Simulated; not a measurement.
# K2In2S4, r2SCAN: a self-consistent calculation at fixed positions

Program: an electronic-structure code (development build), plane waves with its own PAW datasets. The cell is a known structure type with other elements put in, at an estimated volume. It was generated, and needn't be a real material.

## Input

Lengths are in Å, energies in eV and positions fractional. Keys for the starting density, mixing and convergence are left out.

```yaml
crystal:
  lattice:
    - [-4.058437, 4.058437, 3.451418]
    - [4.058437, -4.058437, 3.451418]
    - [4.058437, 4.058437, -3.451418]
  atoms:
    - { symbol: K, position: [0.25, 0.25, 0.0] }
    - { symbol: K, position: [0.75, 0.75, 0.0] }
    - { symbol: In, position: [0.75, 0.25, 0.5] }
    - { symbol: In, position: [0.25, 0.75, 0.5] }
    - { symbol: S, position: [0.17544, 0.32456, 0.5] }
    - { symbol: S, position: [0.32456, 0.82456, 0.14912] }
    - { symbol: S, position: [0.82456, 0.67544, 0.5] }
    - { symbol: S, position: [0.67544, 0.17544, 0.85088] }
kpoints:
  mp_grid: { grid: [4, 4, 3], shift: [0.5, 0.5, 0.0] }
magnetization:
  spin_polarized: false
scf:
  occupations: { method: fermi_dirac, width: 0.0144 }
  lower_state_search: "off"
hamiltonian:
  pseudopotentials: { kind: paw }
  xc: r2scan
basis:
  ecutwfc: 500
```

## Result

- Free energy: -17940.2463 eV per cell, -2242.5308 eV per atom (its zero depends on the PAW datasets)
- Energy extrapolated to zero smearing: -17940.2463 eV per cell
- Valence electrons: 68
- k-points at the start of the run: 16
- Spin: not polarised

Electrons near each atom are the smooth valence density's integral over a sphere (radii in Å: K 1.40, In 1.40, S 1.32). The spheres may overlap, only waves up to 11 Å⁻¹ are summed, and the values aren't ionic charges.

| Atom | Electrons |
|---|---|
| K 1 | 7.81 |
| K 2 | 7.81 |
| In 3 | 11.27 |
| In 4 | 11.27 |
| S 5 | 5.20 |
| S 6 | 5.20 |
| S 7 | 5.20 |
| S 8 | 5.20 |

Long-wave Fourier components of the smooth valence density, as its integral over the cell times exp(-iG·r), in electrons:

| h k l | d, Å | Re | Im |
|---|---|---|---|
| 1 -1 0 | 5.739 | -10.9 | 0.00 |
| 0 0 1 | 5.739 | -10.9 | 0.00 |
| 1 -1 -1 | 4.058 | 21.8 | 0.00 |
| 1 -1 1 | 4.058 | 21.8 | 0.00 |
| 1 1 -1 | 3.451 | -14.7 | 0.00 |
| 2 -1 0 | 3.213 | 8.57 | 0.00 |
| 2 -1 -1 | 3.213 | -8.57 | 0.00 |
| 0 1 1 | 3.213 | 8.57 | 0.00 |
| 0 1 -2 | 3.213 | -8.57 | 0.00 |
| 1 0 1 | 3.213 | -8.57 | 0.00 |
| 1 0 -2 | 3.213 | 8.57 | 0.00 |
| 1 -2 0 | 3.213 | -8.57 | 0.00 |
| 1 -2 1 | 3.213 | 8.57 | 0.00 |
| 0 2 -1 | 2.958 | 2.75 | 0.00 |

This state isn't known to be the ground state.
